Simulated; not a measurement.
# I6Si2, PBEsol with spin-orbit coupling: a self-consistent calculation at fixed positions

Program: an electronic-structure code (development build), plane waves with its own PAW datasets. The cell is strained, with displaced atoms. It was generated, and needn't be a real material.

## Input

Lengths are in Å, energies in eV and positions fractional. Keys for the starting density, mixing and convergence are left out.

```yaml
crystal:
  lattice:
    - [6.972568, -0.021096, -0.131213]
    - [-3.504554, 5.944314, 0.085196]
    - [-3.628376, 2.011916, 7.238881]
  atoms:
    - { symbol: I, position: [0.412045, 0.249015, 0.254135] }
    - { symbol: I, position: [0.756307, 0.908704, 0.25751] }
    - { symbol: I, position: [0.096008, 0.575991, 0.25757] }
    - { symbol: I, position: [0.580361, 0.731547, 0.736769] }
    - { symbol: I, position: [0.246215, 0.096244, 0.750479] }
    - { symbol: I, position: [0.931675, 0.40316, 0.753877] }
    - { symbol: Si, position: [0.026524, 0.933897, 0.140549] }
    - { symbol: Si, position: [0.937362, 0.07211, 0.839783] }
kpoints:
  mp_grid: { grid: [3, 3, 3], shift: [0.5, 0.5, 0.0] }
magnetization:
  noncollinear: true
  spin_orbit: true
scf:
  occupations: { method: fermi_dirac }
hamiltonian:
  pseudopotentials: { kind: paw_fr }
  xc: pbesol
basis:
  ecutwfc: 420
```

## Result

- Free energy: -45855.7619 eV per cell, -5731.9702 eV per atom (its zero depends on the PAW datasets)
- Energy extrapolated to zero smearing: -45855.7619 eV per cell
- Valence electrons: 110
- k-points at the start of the run: 14
- Spin: spinor wavefunctions, with every site's spin moment under 0.01 μB

Electrons near each atom are the smooth valence density's integral over a sphere (radii in Å: I 1.40, Si 1.40). The spheres may overlap, only waves up to 11 Å⁻¹ are summed, and the values aren't ionic charges.

| Atom | Electrons |
|---|---|
| I 1 | 15.10 |
| I 2 | 15.14 |
| I 3 | 15.12 |
| I 4 | 15.10 |
| I 5 | 15.11 |
| I 6 | 15.34 |
| Si 7 | 3.68 |
| Si 8 | 4.10 |

Long-wave Fourier components of the smooth valence density, as its integral over the cell times exp(-iG·r), in electrons:

| h k l | d, Å | Re | Im |
|---|---|---|---|
| 0 0 1 | 7.163 | 1.02 | 0.16 |
| 1 -1 -1 | 5.856 | 5.80 | -2.15 |
| 1 0 0 | 5.730 | 6.11 | -2.25 |
| 0 1 0 | 5.710 | 2.74 | -2.18 |
| 1 0 -1 | 5.301 | 4.94 | -1.02 |
| 0 1 1 | 5.208 | 6.30 | -2.42 |
| 1 -1 0 | 5.176 | 7.83 | 4.27 |
| 1 -1 -2 | 4.083 | -3.24 | -1.31 |
| 0 1 -1 | 3.970 | -1.25 | -0.76 |
| 1 0 1 | 3.943 | 2.20 | 0.37 |
| 0 0 2 | 3.581 | -69.7 | 1.42 |
| 1 0 -2 | 3.542 | -1.62 | -0.35 |
| 0 1 2 | 3.491 | 3.82 | 1.66 |
| 2 -1 -1 | 3.484 | -29.6 | 2.65 |

This state isn't known to be the ground state.
